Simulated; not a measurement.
# Nd2Cu2Si2, PBE: a self-consistent calculation at fixed positions

Program: an electronic-structure code (development build), plane waves with its own PAW datasets. The cell is a slab in vacuum. It was generated, and needn't be a real material.

## Input

Lengths are in Å, energies in eV and positions fractional. Keys for the starting density, mixing and convergence are left out.

```yaml
crystal:
  lattice:
    - [4.291844, 0.0, 0.0]
    - [2.08222, 8.635366, 0.0]
    - [0.0, 0.0, 19.34695662]
  atoms:
    - { symbol: Nd, position: [0.906782, 0.962264, 0.4531929] }
    - { symbol: Nd, position: [0.687875, 0.360923, 0.54799442] }
    - { symbol: Cu, position: [0.343497, 0.106364, 0.56065441] }
    - { symbol: Cu, position: [0.046669, 0.628851, 0.52745034] }
    - { symbol: Si, position: [0.531432, 0.698519, 0.47187343] }
    - { symbol: Si, position: [0.257979, 0.224682, 0.43934559] }
kpoints:
  mp_grid: { grid: [4, 2, 1], shift: [0.0, 0.0, 0.0] }
magnetization:
  spin_polarized: false
scf:
  occupations: { method: fermi_dirac }
  lower_state_search: "off"
hamiltonian:
  pseudopotentials: { kind: paw }
  xc: pbe
efield:
  axis: 3
  dipole_correction: true
  amplitude: 0.209
basis:
  ecutwfc: 420
```

## Result

- Free energy: -29177.1324 eV per cell, -4862.8554 eV per atom (its zero depends on the PAW datasets)
- Energy extrapolated to zero smearing: -29176.4253 eV per cell
- Valence electrons: 74
- k-points at the start of the run: 6
- Spin: not polarised

Electrons near each atom are the smooth valence density's integral over a sphere (radii in Å: Nd 1.40, Cu 1.40, Si 1.40). The spheres may overlap, only waves up to 11 Å⁻¹ are summed, and the values aren't ionic charges.

| Atom | Electrons |
|---|---|
| Nd 1 | 11.46 |
| Nd 2 | 11.47 |
| Cu 3 | 18.24 |
| Cu 4 | 18.35 |
| Si 5 | 3.04 |
| Si 6 | 2.98 |

Long-wave Fourier components of the smooth valence density, as the integral over the cell of the density times exp(-iG·r), in electrons:

| h k l | d, Å | Re | Im |
|---|---|---|---|
| 0 0 1 | 19.347 | -69.7 | 8.13 |
| 0 0 2 | 9.674 | 57.9 | -15.3 |
| 0 1 0 | 8.635 | 5.29 | -4.81 |
| 0 1 1 | 7.886 | 0.52 | 1.17 |
| 0 1 -1 | 7.886 | -8.89 | 6.02 |
| 0 0 3 | 6.449 | -41.4 | 20.7 |
| 0 1 2 | 6.442 | -7.26 | 4.29 |
| 0 1 -2 | 6.442 | 9.62 | -4.98 |
| 0 1 3 | 5.167 | 13.4 | -10.5 |
| 0 1 -3 | 5.167 | -7.49 | 2.51 |
| 0 0 4 | 4.837 | 23.6 | -23.7 |
| 0 2 0 | 4.318 | 5.61 | -21.5 |
| 0 1 4 | 4.220 | -17.7 | 16.4 |
| 0 1 -4 | 4.220 | 3.05 | 0.24 |

This state isn't known to be the ground state. Spin polarisation was switched off, and a magnetic state may lie much lower.
